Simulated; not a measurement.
# Na4I2O, HSE06: a self-consistent calculation at fixed positions

Program: an electronic-structure code (development build), plane waves with its own PAW datasets. The cell is a crystal's, with a point defect. It was generated, and needn't be a real material.

## Input

Lengths are in Å, energies in eV and positions fractional. Keys for the starting density, mixing and convergence are left out.

```yaml
crystal:
  lattice:
    - [0.035282, 4.829323, -0.08333]
    - [4.768262, 0.035282, -0.03328]
    - [2.458768, 2.575016, -8.166032]
  atoms:
    - { symbol: Na, position: [0.398454, 0.410243, 0.255081] }
    - { symbol: I, position: [0.623542, 0.625444, 0.732803] }
    - { symbol: Na, position: [0.13793, 0.159137, 0.688185] }
    - { symbol: Na, position: [0.844696, 0.790159, 0.373655] }
    - { symbol: Na, position: [0.495011, 0.977578, 0.008934] }
    - { symbol: I, position: [0.997308, 0.542412, 0.984944] }
    - { symbol: O, position: [0.964365, 0.9957, 0.99527] }
kpoints:
  mp_grid: { grid: [2, 2, 1], shift: [0, 0, 0] }
magnetization:
  spin_polarized: false
scf:
  occupations: { method: methfessel_paxton, width: 0.0767 }
hamiltonian:
  pseudopotentials: { kind: paw }
  xc: hse06
basis:
  ecutwfc: 420
```

## Result

The hybrid ran on the mesh above. Its free energy and density were then corrected to a 4×4×3 mesh, by adding the change that a PBE run showed between the two meshes.

- Free energy: -21549.0296 eV per cell, -3078.4328 eV per atom (its zero depends on the PAW datasets)
- Valence electrons: 76
- k-points at the start of the run: 4
- Spin: not polarised

Electrons near each atom are the smooth valence density's integral over a sphere (radii in Å: Na 1.40, I 1.40, O 0.95). The spheres may overlap, only waves up to 11 Å⁻¹ are summed, and the values aren't ionic charges.

| Atom | Electrons |
|---|---|
| Na 1 | 8.26 |
| I 2 | 15.18 |
| Na 3 | 8.20 |
| Na 4 | 8.22 |
| Na 5 | 8.34 |
| I 6 | 15.13 |
| O 7 | 5.56 |

Long-wave Fourier components of the smooth valence density, as the integral over the cell of the density times exp(-iG·r), in electrons:

| h k l | d, Å | Re | Im |
|---|---|---|---|
| 0 0 1 | 8.104 | 18.9 | 10.2 |
| 1 0 1 | 4.670 | 3.34 | -1.94 |
| 0 1 1 | 4.591 | -4.03 | -1.03 |
| 1 0 0 | 4.583 | 4.60 | 6.60 |
| 0 1 0 | 4.557 | -9.66 | 11.1 |
| 0 0 2 | 4.052 | -0.11 | 1.65 |
| 1 0 2 | 3.663 | 12.2 | 6.50 |
| 0 1 2 | 3.599 | 2.83 | 1.97 |
| 0 1 -1 | 3.551 | 1.17 | 1.79 |
| 1 0 -1 | 3.539 | 8.94 | -2.17 |
| 1 1 1 | 3.417 | 18.2 | 1.08 |
| 1 -1 0 | 3.368 | 18.7 | -2.09 |
| 1 1 2 | 3.188 | -26.2 | 7.34 |
| 1 -1 1 | 3.126 | -22.2 | 4.95 |

This state isn't known to be the ground state.
